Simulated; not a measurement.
# Sr3V2O8, r2SCAN +U: a self-consistent calculation at fixed positions

Program: an electronic-structure code (development build), plane waves with its own PAW datasets. The cell is strained, with displaced atoms. It was generated, and needn't be a real material.

## Input

Lengths are in Å, energies in eV and positions fractional. Keys for the starting density, mixing and convergence are left out.

```yaml
crystal:
  lattice:
    - [2.8667723, 1.61538238, 6.76131349]
    - [-2.85259904, 1.62016722, 6.75420869]
    - [0.01123043, -3.27136747, 6.76643641]
  atoms:
    - { symbol: Sr, position: [0.98489486, 0.00373307, 0.01567829] }
    - { symbol: Sr, position: [0.79390076, 0.80390616, 0.79034249] }
    - { symbol: Sr, position: [0.20519973, 0.20392817, 0.19401054] }
    - { symbol: V, position: [0.59529397, 0.6120353, 0.58317797] }
    - { symbol: V, position: [0.39586174, 0.42663836, 0.40000163] }
    - { symbol: O, position: [0.67115099, 0.68367772, 0.67345188] }
    - { symbol: O, position: [0.31616033, 0.33650386, 0.32303571] }
    - { symbol: O, position: [0.72078505, 0.25192195, 0.72909594] }
    - { symbol: O, position: [0.71480153, 0.71964074, 0.26102595] }
    - { symbol: O, position: [0.24195511, 0.73561254, 0.72688961] }
    - { symbol: O, position: [0.25903711, 0.76215684, 0.28310583] }
    - { symbol: O, position: [0.7593168, 0.28367232, 0.24530441] }
    - { symbol: O, position: [0.28345991, 0.26338838, 0.75500281] }
kpoints:
  mp_grid: { grid: [4, 4, 4], shift: [0.5, 0.5, 0.0] }
magnetization:
  spin_polarized: false
scf:
  occupations: { method: fermi_dirac }
  lower_state_search: "off"
hamiltonian:
  pseudopotentials: { kind: paw }
  xc: r2scan
  hubbard:
    projectors: all-electron-ortho-atomic
    sites: [{ species: V, l: d, u_eff: 4.23 }]
basis:
  ecutwfc: 500
```

## Result

- Free energy: -21057.4957 eV per cell, -1619.8074 eV per atom (its zero depends on the PAW datasets)
- Energy extrapolated to zero smearing: -21057.4957 eV per cell
- Valence electrons: 104
- k-points at the start of the run: 32
- Spin: not polarised

Electrons near each atom are the smooth valence density's integral over a sphere (radii in Å: Sr 1.40, V 1.40, O 0.95). The spheres may overlap, only waves up to 11 Å⁻¹ are summed, and the values aren't ionic charges.

| Atom | Electrons |
|---|---|
| Sr 1 | 7.98 |
| Sr 2 | 7.99 |
| Sr 3 | 7.98 |
| V 4 | 15.83 |
| V 5 | 15.27 |
| O 6 | 5.85 |
| O 7 | 5.76 |
| O 8 | 5.74 |
| O 9 | 5.92 |
| O 10 | 5.77 |
| O 11 | 5.86 |
| O 12 | 5.75 |
| O 13 | 5.77 |

Eigenvalues of the Hubbard occupation matrices (for one spin):

- V 4 3d: 0.27 0.28 0.35 0.36 0.37
- V 5 3d: 0.28 0.28 0.35 0.36 0.36

Long-wave Fourier components of the smooth valence density, as its integral over the cell times exp(-iG·r), in electrons:

| h k l | d, Å | Re | Im |
|---|---|---|---|
| 1 1 1 | 6.761 | 1.26 | -0.90 |
| 0 1 0 | 4.796 | -13.9 | 2.06 |
| 1 0 0 | 4.794 | -14.0 | -0.07 |
| 0 0 1 | 4.757 | -14.0 | -1.30 |
| 1 0 1 | 4.448 | 7.31 | -0.22 |
| 0 1 1 | 4.436 | 8.25 | -2.42 |
| 1 1 0 | 4.398 | 7.54 | -0.86 |
| 2 1 1 | 3.537 | -14.5 | 0.26 |
| 1 2 1 | 3.532 | -15.0 | 1.27 |
| 1 1 2 | 3.526 | -15.0 | -1.50 |
| 2 2 2 | 3.380 | -23.0 | 0.67 |
| 2 1 2 | 3.141 | 21.5 | 0.81 |
| 1 2 2 | 3.133 | 19.6 | -0.90 |
| 2 2 1 | 3.116 | 21.5 | -1.06 |

This state isn't known to be the ground state.
